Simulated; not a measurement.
# Si6Cu4Ca6, a composed functional: a self-consistent calculation at fixed positions

Program: an electronic-structure code (development build), plane waves with its own PAW datasets. The cell is a known structure type with other elements put in, then strained and with its atoms displaced. It was generated, and needn't be a real material.

## Input

Lengths are in Å, energies in eV and positions fractional. Keys for the starting density, mixing and convergence are left out.

```yaml
crystal:
  lattice:
    - [6.460697, 0.014211, 0.03618]
    - [0.014211, 6.420161, 0.011445]
    - [0.036831, 0.011651, 6.590962]
  atoms:
    - { symbol: Si, position: [0.252201, 0.260776, 0.242764] }
    - { symbol: Si, position: [0.257327, 0.24342, 0.757351] }
    - { symbol: Si, position: [0.724882, 0.756714, 0.749831] }
    - { symbol: Si, position: [0.748112, 0.768913, 0.258017] }
    - { symbol: Cu, position: [0.990686, 0.994975, 0.012669] }
    - { symbol: Cu, position: [0.503471, 0.995958, 0.498637] }
    - { symbol: Cu, position: [0.498493, 0.499549, 0.010292] }
    - { symbol: Cu, position: [0.994942, 0.488735, 0.508193] }
    - { symbol: Ca, position: [0.009735, 0.009499, 0.502617] }
    - { symbol: Ca, position: [0.511485, 0.006659, 0.996305] }
    - { symbol: Ca, position: [0.487421, 0.495679, 0.498139] }
    - { symbol: Ca, position: [0.001318, 0.501524, 0.998801] }
    - { symbol: Si, position: [0.2414, 0.763465, 0.259299] }
    - { symbol: Si, position: [0.743803, 0.25286, 0.745666] }
    - { symbol: Ca, position: [0.753795, 0.23306, 0.242486] }
    - { symbol: Ca, position: [0.260512, 0.753432, 0.751353] }
kpoints:
  mp_grid: { grid: [3, 3, 3], shift: [0.0, 0.0, 0.0] }
magnetization:
  spin_polarized: false
scf:
  occupations: { method: tetrahedron }
  lower_state_search: "off"
hamiltonian:
  pseudopotentials: { kind: paw }
  xc: { exchange: pbe, correlation: lyp }
basis:
  ecutwfc: 420
```

## Result

- Free energy: -41224.2674 eV per cell, -2576.5167 eV per atom (its zero depends on the PAW datasets)
- Valence electrons: 160
- k-points at the start of the run: 14
- Spin: not polarised

Electrons near each atom are the smooth valence density's integral over a sphere (radii in Å: Si 1.40, Cu 1.40, Ca 1.40). The spheres may overlap, only waves up to 11 Å⁻¹ are summed, and the values aren't ionic charges.

| Atom | Electrons |
|---|---|
| Si 1 | 3.26 |
| Si 2 | 3.26 |
| Si 3 | 3.25 |
| Si 4 | 3.27 |
| Cu 5 | 18.47 |
| Cu 6 | 18.51 |
| Cu 7 | 18.44 |
| Cu 8 | 18.40 |
| Ca 9 | 8.85 |
| Ca 10 | 8.91 |
| Ca 11 | 8.85 |
| Ca 12 | 8.79 |
| Si 13 | 3.22 |
| Si 14 | 3.25 |
| Ca 15 | 8.83 |
| Ca 16 | 8.77 |

Long-wave Fourier components of the smooth valence density, as its integral over the cell times exp(-iG·r), in electrons:

| h k l | d, Å | Re | Im |
|---|---|---|---|
| 0 0 1 | 6.591 | 0.26 | -1.49 |
| 1 0 0 | 6.460 | -1.05 | 1.17 |
| 0 1 0 | 6.420 | 1.75 | -1.31 |
| 1 0 1 | 4.639 | 10.2 | 1.03 |
| 0 1 1 | 4.607 | -10.1 | -0.79 |
| 0 1 -1 | 4.591 | 10.0 | 2.68 |
| 1 0 -1 | 4.588 | -10.3 | 2.00 |
| 1 1 0 | 4.564 | 10.0 | 0.94 |
| 1 -1 0 | 4.544 | -10.0 | 4.19 |
| 1 1 1 | 3.771 | 38.8 | 1.16 |
| 1 -1 1 | 3.750 | 37.3 | -4.16 |
| 1 1 -1 | 3.734 | 35.1 | 7.49 |
| 1 -1 -1 | 3.732 | 36.1 | 2.35 |
| 0 0 2 | 3.295 | 64.2 | -5.58 |

This state isn't known to be the ground state.
